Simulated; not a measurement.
# Sc2O3Cu2, a composed functional: a self-consistent calculation at fixed positions

Program: an electronic-structure code (development build), plane waves with its own PAW datasets. The cell is a crystal's, with a point defect. It was generated, and needn't be a real material.

## Input

Lengths are in Å, energies in eV and positions fractional. Keys for the starting density, mixing and convergence are left out.

```yaml
crystal:
  lattice:
    - [1.673182, 2.8845, 0.01731]
    - [-1.65624, 2.874719, 0.048911]
    - [-0.11099, 0.134284, 11.669562]
  atoms:
    - { symbol: Sc, position: [0.002875, 0.979344, 0.000648] }
    - { symbol: Sc, position: [0.003811, 0.97432, 0.502784] }
    - { symbol: O, position: [0.330978, 0.342646, 0.095544] }
    - { symbol: O, position: [0.637652, 0.661857, 0.598485] }
    - { symbol: O, position: [0.621646, 0.65718, 0.919927] }
    - { symbol: Cu, position: [0.318664, 0.349228, 0.254129] }
    - { symbol: Cu, position: [0.648009, 0.671702, 0.758869] }
kpoints:
  mp_grid: { grid: [6, 6, 2], shift: [0.5, 0.5, 0.5] }
magnetization:
  spin_polarized: false
scf:
  occupations: { method: fermi_dirac }
  lower_state_search: "off"
hamiltonian:
  pseudopotentials: { kind: paw }
  xc: { exchange: { b88: 0.33, rpbe: 0.67 }, correlation: lyp }
basis:
  ecutwfc: 420
```

## Result

- Free energy: -19262.1309 eV per cell, -2751.7330 eV per atom (its zero depends on the PAW datasets)
- Energy extrapolated to zero smearing: -19262.1108 eV per cell
- Valence electrons: 78
- k-points at the start of the run: 36
- Spin: not polarised

Electrons near each atom are the smooth valence density's integral over a sphere (radii in Å: Sc 1.40, O 0.95, Cu 1.40). The spheres may overlap, only waves up to 11 Å⁻¹ are summed, and the values aren't ionic charges.

| Atom | Electrons |
|---|---|
| Sc 1 | 9.83 |
| Sc 2 | 9.48 |
| O 3 | 5.73 |
| O 4 | 5.69 |
| O 5 | 5.77 |
| Cu 6 | 18.43 |
| Cu 7 | 18.77 |

Long-wave Fourier components of the smooth valence density, as its integral over the cell times exp(-iG·r), in electrons:

| h k l | d, Å | Re | Im |
|---|---|---|---|
| 0 0 1 | 11.666 | 5.79 | 2.98 |
| 0 0 2 | 5.833 | -9.83 | -3.25 |
| 0 0 3 | 3.889 | -0.67 | 5.42 |
| 0 0 4 | 2.916 | 31.9 | -7.02 |
| 1 0 0 | 2.890 | -10.6 | 0.67 |
| 1 1 0 | 2.879 | -5.29 | -3.54 |
| 0 1 0 | 2.874 | -10.3 | 6.40 |
| 1 1 1 | 2.810 | 30.3 | 2.63 |
| 0 1 1 | 2.809 | -32.1 | -1.36 |
| 1 0 -1 | 2.808 | 27.1 | 2.26 |
| 1 0 1 | 2.802 | -32.0 | -6.45 |
| 1 1 -1 | 2.780 | -32.8 | 0.44 |
| 0 1 -1 | 2.773 | 27.3 | -2.49 |
| 0 1 2 | 2.607 | 19.1 | 3.21 |

This state isn't known to be the ground state.
